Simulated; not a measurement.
# Sb8Cr4, r2SCAN: a self-consistent calculation at fixed positions

Program: an electronic-structure code (development build), plane waves with its own PAW datasets. The cell is a known structure type with other elements put in, at an estimated volume. It was generated, and needn't be a real material.

## Input

Lengths are in Å, energies in eV and positions fractional. Keys for the starting density, mixing and convergence are left out.

```yaml
crystal:
  lattice:
    - [7.013109, 0.0, 0.0]
    - [0.0, 3.815582, 0.0]
    - [0.0, 0.0, 9.488649]
  atoms:
    - { symbol: Sb, position: [0.865, 0.25, 0.0407] }
    - { symbol: Sb, position: [0.635, 0.75, 0.5407] }
    - { symbol: Sb, position: [0.365, 0.25, 0.4593] }
    - { symbol: Sb, position: [0.135, 0.75, 0.9593] }
    - { symbol: Cr, position: [0.2498, 0.25, 0.1716] }
    - { symbol: Cr, position: [0.2502, 0.75, 0.6716] }
    - { symbol: Cr, position: [0.7498, 0.25, 0.3284] }
    - { symbol: Cr, position: [0.7502, 0.75, 0.8284] }
    - { symbol: Sb, position: [0.9369, 0.25, 0.6319] }
    - { symbol: Sb, position: [0.5631, 0.75, 0.1319] }
    - { symbol: Sb, position: [0.4369, 0.25, 0.8681] }
    - { symbol: Sb, position: [0.0631, 0.75, 0.3681] }
kpoints:
  mp_grid: { grid: [3, 5, 2], shift: [0.5, 0.5, 0.5] }
magnetization:
  spin_polarized: false
scf:
  occupations: { method: gaussian, width: 0.0766 }
  lower_state_search: "off"
hamiltonian:
  pseudopotentials: { kind: paw }
  xc: r2scan
basis:
  ecutwfc: 500
```

## Result

- Free energy: -65514.0290 eV per cell, -5459.5024 eV per atom (its zero depends on the PAW datasets)
- Energy extrapolated to zero smearing: -65513.9845 eV per cell
- Valence electrons: 176
- k-points at the start of the run: 6
- Spin: not polarised

Electrons near each atom are the smooth valence density's integral over a sphere (radii in Å: Sb 1.40, Cr 1.40). The spheres may overlap, only waves up to 11 Å⁻¹ are summed, and the values aren't ionic charges.

| Atom | Electrons |
|---|---|
| Sb 1 | 13.25 |
| Sb 2 | 13.25 |
| Sb 3 | 13.25 |
| Sb 4 | 13.25 |
| Cr 5 | 13.08 |
| Cr 6 | 13.08 |
| Cr 7 | 13.08 |
| Cr 8 | 13.08 |
| Sb 9 | 13.11 |
| Sb 10 | 13.11 |
| Sb 11 | 13.11 |
| Sb 12 | 13.11 |

Long-wave Fourier components of the smooth valence density, as the integral over the cell of the density times exp(-iG·r), in electrons:

| h k l | d, Å | Re | Im |
|---|---|---|---|
| 1 0 1 | 5.640 | 0.80 | 0.00 |
| 1 0 -1 | 5.640 | 0.80 | 0.00 |
| 0 0 2 | 4.744 | 11.0 | 0.00 |
| 1 0 2 | 3.930 | -4.18 | 0.00 |
| 1 0 -2 | 3.930 | 4.18 | 0.00 |
| 0 1 1 | 3.540 | -17.0 | 0.00 |
| 0 1 -1 | 3.540 | 17.0 | 0.00 |
| 2 0 0 | 3.507 | -18.2 | 0.00 |
| 2 0 1 | 3.289 | -10.5 | 0.00 |
| 2 0 -1 | 3.289 | 10.5 | 0.00 |
| 1 1 1 | 3.160 | -1.14 | 0.00 |
| 1 1 -1 | 3.160 | -1.14 | 0.00 |
| 1 -1 1 | 3.160 | 1.14 | 0.00 |
| 1 -1 -1 | 3.160 | 1.14 | 0.00 |

This state isn't known to be the ground state. Spin polarisation was switched off, and a magnetic state may lie much lower.
